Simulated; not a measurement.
# Sr2CoO6W, r2SCAN: a self-consistent calculation at fixed positions

Program: an electronic-structure code (development build), plane waves with its own PAW datasets. The cell is a slab in vacuum. It was generated, and needn't be a real material.

## Input

Lengths are in Å, energies in eV and positions fractional. Keys for the starting density, mixing and convergence are left out.

```yaml
crystal:
  lattice:
    - [5.652133, 0.0, 0.0]
    - [-0.072691, 5.583461, 0.0]
    - [0.0, 0.0, 19.09713756]
  atoms:
    - { symbol: Sr, position: [0.394076, 0.094834, 0.45608041] }
    - { symbol: Sr, position: [0.868133, 0.63582, 0.44509288] }
    - { symbol: Co, position: [0.375221, 0.622007, 0.54221996], spin: 3.0 }
    - { symbol: O, position: [0.65488, 0.352019, 0.55289919] }
    - { symbol: O, position: [0.650572, 0.889125, 0.55427852] }
    - { symbol: O, position: [0.151474, 0.880832, 0.55490712] }
    - { symbol: O, position: [0.087896, 0.343791, 0.54486349] }
    - { symbol: O, position: [0.884257, 0.120731, 0.45233883] }
    - { symbol: O, position: [0.37953, 0.620339, 0.45037595] }
    - { symbol: W, position: [0.883668, 0.112397, 0.54725378], spin: 1.0 }
kpoints:
  mp_grid: { grid: [3, 3, 1], shift: [0.0, 0.0, 0.0] }
magnetization:
  spin_polarized: true
scf:
  occupations: { method: fermi_dirac }
hamiltonian:
  pseudopotentials: { kind: paw }
  xc: r2scan
efield:
  axis: 3
  dipole_correction: true
basis:
  ecutwfc: 500
```

## Result

- Free energy: -26054.4468 eV per cell, -2605.4447 eV per atom (its zero depends on the PAW datasets)
- Energy extrapolated to zero smearing: -26054.4155 eV per cell
- Valence electrons: 87
- k-points at the start of the run: 5
- Spin: collinear
- Total spin moment of the cell: about 3.1 μB

Electrons near each atom are the smooth valence density's integral over a sphere (radii in Å: Sr 1.40, Co 1.39, O 0.95, W 1.40). The spheres may overlap, only waves up to 11 Å⁻¹ are summed, and the values aren't ionic charges. The spin moments are the program's own, from other spheres that don't overlap.

| Atom | Electrons | Spin moment, μB |
|---|---|---|
| Sr 1 | 8.01 | 0.00 |
| Sr 2 | 7.94 | 0.00 |
| Co 3 | 16.83 | 2.37 |
| O 4 | 5.74 | 0.03 |
| O 5 | 5.81 | 0.04 |
| O 6 | 5.71 | 0.06 |
| O 7 | 5.89 | 0.04 |
| O 8 | 5.80 | 0.01 |
| O 9 | 5.68 | 0.14 |
| W 10 | 14.10 | 0.01 |

Long-wave Fourier components of the smooth valence density, as its integral over the cell times exp(-iG·r), in electrons:

| h k l | d, Å | Re | Im |
|---|---|---|---|
| 0 0 1 | 19.097 | -81.9 | 6.65 |
| 0 0 2 | 9.549 | 67.9 | -12.7 |
| 0 0 3 | 6.366 | -47.8 | 17.3 |
| 1 0 0 | 5.652 | -1.84 | -1.05 |
| 0 1 0 | 5.583 | 0.58 | 3.17 |
| 1 0 1 | 5.419 | 2.38 | 1.08 |
| 1 0 -1 | 5.419 | 1.43 | 1.49 |
| 0 1 1 | 5.359 | -0.07 | -2.45 |
| 0 1 -1 | 5.359 | -0.78 | -3.39 |
| 1 0 2 | 4.864 | -3.04 | -1.43 |
| 1 0 -2 | 4.864 | -1.07 | -2.33 |
| 0 1 2 | 4.820 | -0.47 | 1.65 |
| 0 1 -2 | 4.820 | 0.47 | 2.82 |
| 0 0 4 | 4.774 | 25.2 | -19.9 |

This state isn't known to be the ground state.
